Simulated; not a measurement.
# BeCs2Cl7, PBE: a self-consistent calculation at fixed positions

Program: an electronic-structure code (development build), plane waves with its own PAW datasets. The cell is a known structure type with other elements put in, then strained and with its atoms displaced. It was generated, and needn't be a real material.

## Input

Lengths are in Å, energies in eV and positions fractional. Keys for the starting density, mixing and convergence are left out.

```yaml
crystal:
  lattice:
    - [0.009021, 5.243798, 5.26262]
    - [5.244195, -0.004474, 5.276115]
    - [5.246851, 5.25995, -0.00713]
  atoms:
    - { symbol: Be, position: [0.485126, 0.495659, 0.498109] }
    - { symbol: Cs, position: [0.247449, 0.25606, 0.238623] }
    - { symbol: Cs, position: [0.73188, 0.739742, 0.785435] }
    - { symbol: Cl, position: [0.739162, 0.248753, 0.26204] }
    - { symbol: Cl, position: [0.264392, 0.71031, 0.258948] }
    - { symbol: Cl, position: [0.259606, 0.717968, 0.74804] }
    - { symbol: Cl, position: [0.732214, 0.277857, 0.750229] }
    - { symbol: Cl, position: [0.232406, 0.245127, 0.764576] }
    - { symbol: Cl, position: [0.747448, 0.728967, 0.281926] }
    - { symbol: Cl, position: [0.026706, 0.032786, 0.950333] }
kpoints:
  mp_grid: { grid: [3, 3, 3], shift: [0.5, 0.5, 0.0] }
magnetization:
  spin_polarized: false
scf:
  occupations: { method: fermi_dirac }
  lower_state_search: "off"
hamiltonian:
  pseudopotentials: { kind: paw }
  xc: pbe
total_charge: -1
basis:
  ecutwfc: 420
```

## Result

- Free energy: -18996.4895 eV per cell, -1899.6490 eV per atom (its zero depends on the PAW datasets)
- Energy extrapolated to zero smearing: -18996.4179 eV per cell
- Valence electrons: 70
- k-points at the start of the run: 14
- Spin: not polarised

Electrons near each atom are the smooth valence density's integral over a sphere (radii in Å: Be 1.31, Cs 1.40, Cl 1.28). The spheres may overlap, only waves up to 11 Å⁻¹ are summed, and the values aren't ionic charges.

| Atom | Electrons |
|---|---|
| Be 1 | 1.19 |
| Cs 2 | 6.70 |
| Cs 3 | 6.70 |
| Cl 4 | 6.18 |
| Cl 5 | 6.19 |
| Cl 6 | 6.18 |
| Cl 7 | 6.18 |
| Cl 8 | 6.18 |
| Cl 9 | 6.16 |
| Cl 10 | 6.12 |

Long-wave Fourier components of the smooth valence density, as its integral over the cell times exp(-iG·r), in electrons:

| h k l | d, Å | Re | Im |
|---|---|---|---|
| 0 0 1 | 6.079 | 4.65 | 1.55 |
| 0 1 0 | 6.075 | -0.58 | -1.34 |
| 1 1 1 | 6.068 | 4.62 | -0.44 |
| 1 0 0 | 6.054 | 2.39 | -0.93 |
| 1 1 0 | 5.273 | 5.87 | -2.65 |
| 1 0 1 | 5.254 | 5.86 | -0.03 |
| 0 1 1 | 5.241 | 5.81 | -0.09 |
| 0 1 -1 | 3.729 | 4.21 | -2.82 |
| 1 2 1 | 3.719 | 4.24 | -2.77 |
| 1 0 -1 | 3.715 | 3.94 | -2.65 |
| 1 1 2 | 3.715 | 3.81 | -1.08 |
| 2 1 1 | 3.715 | 4.36 | -0.36 |
| 1 -1 0 | 3.706 | 4.77 | 1.60 |
| 1 2 0 | 3.181 | 0.76 | -2.40 |

This state isn't known to be the ground state.
